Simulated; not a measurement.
# PdHgCl5Cs2, r2SCAN0: a self-consistent calculation at fixed positions

Program: an electronic-structure code (development build), plane waves with its own PAW datasets. The cell is a crystal's, with a point defect. It was generated, and needn't be a real material.

## Input

Lengths are in Å, energies in eV and positions fractional. Keys for the starting density, mixing and convergence are left out.

```yaml
crystal:
  lattice:
    - [0.130385, 7.639816, -0.107249]
    - [7.513461, 0.130385, -0.105023]
    - [3.898754, 3.96356, -5.437857]
  atoms:
    - { symbol: Pd, position: [0.995565, 0.989039, 0.997946] }
    - { symbol: Hg, position: [0.483992, 0.483941, 0.021056] }
    - { symbol: Cl, position: [0.298213, 0.295676, 0.400906] }
    - { symbol: Cl, position: [0.72147, 0.712355, 0.566174] }
    - { symbol: Cs, position: [0.749661, 0.277734, 0.471621] }
    - { symbol: Cs, position: [0.258241, 0.764854, 0.496219] }
    - { symbol: Cl, position: [0.214453, 0.208256, 0.007746] }
    - { symbol: Cl, position: [0.795231, 0.778299, 0.990708] }
    - { symbol: Cl, position: [0.795255, 0.221838, 0.993613] }
kpoints:
  mp_grid: { grid: [2, 2, 2], shift: [0, 0, 0] }
magnetization:
  spin_polarized: false
scf:
  occupations: { method: fermi_dirac }
hamiltonian:
  pseudopotentials: { kind: paw }
  xc: r2scan0
basis:
  ecutwfc: 500
```

## Result

The hybrid ran on the mesh above. Its free energy and density were then corrected to a 3×3×4 mesh, by adding the change that an r2SCAN run showed between the two meshes.

- Free energy: -37609.2295 eV per cell, -4178.8033 eV per atom (its zero depends on the PAW datasets)
- Valence electrons: 91
- k-points at the start of the run: 8
- Spin: not polarised

Electrons near each atom are the smooth valence density's integral over a sphere (radii in Å: Pd 1.40, Hg 1.40, Cl 1.28, Cs 1.40). The spheres may overlap, only waves up to 11 Å⁻¹ are summed, and the values aren't ionic charges.

| Atom | Electrons |
|---|---|
| Pd 1 | 17.31 |
| Hg 2 | 18.84 |
| Cl 3 | 6.56 |
| Cl 4 | 6.21 |
| Cs 5 | 6.67 |
| Cs 6 | 6.67 |
| Cl 7 | 6.23 |
| Cl 8 | 6.29 |
| Cl 9 | 6.28 |

Long-wave Fourier components of the smooth valence density, as its integral over the cell times exp(-iG·r), in electrons:

| h k l | d, Å | Re | Im |
|---|---|---|---|
| 1 0 1 | 6.290 | 0.52 | 7.09 |
| 0 1 1 | 6.219 | -1.71 | -4.38 |
| 1 0 0 | 6.125 | 0.19 | 4.74 |
| 0 1 0 | 6.059 | -1.30 | -6.39 |
| 1 1 1 | 5.446 | 26.7 | 3.20 |
| 0 0 1 | 5.329 | 27.5 | -3.93 |
| 1 -1 0 | 5.265 | 37.9 | -0.66 |
| 1 1 2 | 3.887 | 25.1 | -0.15 |
| 2 0 1 | 3.817 | 33.6 | 5.07 |
| 0 2 1 | 3.754 | 32.6 | -0.47 |
| 1 -1 -1 | 3.745 | 33.5 | 3.80 |
| 1 -1 1 | 3.745 | 33.3 | 0.17 |
| 1 1 0 | 3.735 | 24.4 | 2.93 |
| 2 1 2 | 3.320 | -8.00 | 5.11 |

This state isn't known to be the ground state.
